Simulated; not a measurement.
# Cd2, PBE: a self-consistent calculation at fixed positions

Program: an electronic-structure code (development build), plane waves with its own PAW datasets. The cell is a known structure type with other elements put in, at an estimated volume. It was generated, and needn't be a real material.

## Input

Lengths are in Å, energies in eV and positions fractional. Keys for the starting density, mixing and convergence are left out.

```yaml
crystal:
  lattice:
    - [3.298065, 0.0, 0.0]
    - [-1.649033, 2.856214, 0.0]
    - [0.0, 0.0, 5.138062]
  atoms:
    - { symbol: Cd, position: [0.33333, 0.66667, 0.25] }
    - { symbol: Cd, position: [0.66666, 0.33333, 0.75] }
kpoints:
  mp_grid: { grid: [6, 6, 4], shift: [0.0, 0.0, 0.0] }
magnetization:
  spin_polarized: false
scf:
  occupations: { method: gaussian, width: 0.0259 }
  lower_state_search: "off"
hamiltonian:
  pseudopotentials: { kind: paw }
  xc: pbe
basis:
  ecutwfc: 420
```

## Result

- Free energy: -16508.7546 eV per cell, -8254.3773 eV per atom (its zero depends on the PAW datasets)
- Energy extrapolated to zero smearing: -16508.7543 eV per cell
- Valence electrons: 40
- k-points at the start of the run: 21
- Spin: not polarised

Electrons near each atom are the smooth valence density's integral over a sphere (radii in Å: Cd 1.40). The spheres may overlap, only waves up to 11 Å⁻¹ are summed, and the values aren't ionic charges.

| Atom | Electrons |
|---|---|
| Cd 1 | 18.64 |
| Cd 2 | 18.64 |

Long-wave Fourier components of the smooth valence density, as its integral over the cell times exp(-iG·r), in electrons:

| h k l | d, Å | Re | Im |
|---|---|---|---|
| 1 0 0 | 2.856 | -13.0 | 0.00 |
| 0 1 0 | 2.856 | -13.0 | 0.00 |
| 1 -1 0 | 2.856 | -13.0 | 0.00 |
| 0 0 2 | 2.569 | -23.9 | 0.00 |
| 1 0 1 | 2.496 | -20.2 | 0.00 |
| 1 0 -1 | 2.496 | 20.2 | 0.00 |
| 0 1 1 | 2.496 | 20.2 | 0.00 |
| 0 1 -1 | 2.496 | -20.2 | 0.00 |
| 1 -1 1 | 2.496 | 20.2 | 0.00 |
| 1 -1 -1 | 2.496 | -20.2 | 0.00 |
| 0 1 2 | 1.910 | 8.73 | 0.00 |
| 0 1 -2 | 1.910 | 8.73 | 0.00 |
| 1 0 2 | 1.910 | 8.73 | 0.00 |
| 1 0 -2 | 1.910 | 8.73 | 0.00 |

This state isn't known to be the ground state.
